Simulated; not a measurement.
# NaF6P, a composed functional: a self-consistent calculation at fixed positions

Program: an electronic-structure code (development build), plane waves with its own PAW datasets. The cell is strained, with displaced atoms. It was generated, and needn't be a real material.

## Input

Lengths are in Å, energies in eV and positions fractional. Keys for the starting density, mixing and convergence are left out.

```yaml
crystal:
  lattice:
    - [0.03393, 3.690581, 3.705979]
    - [3.638597, -0.039, 3.778909]
    - [3.666092, 3.791006, -0.066495]
  atoms:
    - { symbol: Na, position: [0.52014, 0.486503, 0.489954] }
    - { symbol: F, position: [0.805074, 0.207596, 0.180058] }
    - { symbol: F, position: [0.222046, 0.775436, 0.204874] }
    - { symbol: F, position: [0.215275, 0.802945, 0.795945] }
    - { symbol: F, position: [0.792788, 0.186525, 0.817107] }
    - { symbol: F, position: [0.185875, 0.199167, 0.805889] }
    - { symbol: F, position: [0.801355, 0.802129, 0.198056] }
    - { symbol: P, position: [0.003157, 0.990987, 0.007021] }
kpoints:
  mp_grid: { grid: [4, 4, 4], shift: [0.0, 0.5, 0.0] }
magnetization:
  spin_polarized: false
scf:
  occupations: { method: fermi_dirac }
  lower_state_search: "off"
hamiltonian:
  pseudopotentials: { kind: paw }
  xc: { exchange: rpbe, correlation: lda }
basis:
  ecutwfc: 420
```

## Result

- Free energy: -7193.6656 eV per cell, -899.2082 eV per atom (its zero depends on the PAW datasets)
- Energy extrapolated to zero smearing: -7193.6656 eV per cell
- Valence electrons: 56
- k-points at the start of the run: 32
- Spin: not polarised

Electrons near each atom are the smooth valence density's integral over a sphere (radii in Å: Na 1.40, F 0.96, P 1.39). The spheres may overlap, only waves up to 11 Å⁻¹ are summed, and the values aren't ionic charges.

| Atom | Electrons |
|---|---|
| Na 1 | 8.42 |
| F 2 | 7.09 |
| F 3 | 6.94 |
| F 4 | 7.05 |
| F 5 | 7.02 |
| F 6 | 7.03 |
| F 7 | 7.02 |
| P 8 | 16.15 |

Long-wave Fourier components of the smooth valence density, as its integral over the cell times exp(-iG·r), in electrons:

| h k l | d, Å | Re | Im |
|---|---|---|---|
| 0 0 1 | 4.371 | 8.10 | -0.56 |
| 0 1 0 | 4.327 | 6.24 | -0.24 |
| 1 1 1 | 4.272 | 7.63 | -0.16 |
| 1 0 0 | 4.219 | 5.74 | 0.70 |
| 1 1 0 | 3.774 | 24.1 | -0.85 |
| 1 0 1 | 3.758 | 23.3 | 1.06 |
| 0 1 1 | 3.635 | 23.5 | 1.08 |
| 0 1 -1 | 2.713 | 1.36 | -2.54 |
| 1 1 2 | 2.635 | 1.90 | 0.74 |
| 1 2 1 | 2.621 | 1.50 | 2.24 |
| 1 0 -1 | 2.615 | 1.46 | -0.22 |
| 2 1 1 | 2.615 | 0.83 | -1.65 |
| 1 -1 0 | 2.591 | 0.00 | 0.80 |
| 1 0 2 | 2.293 | -5.59 | 1.67 |

This state isn't known to be the ground state.
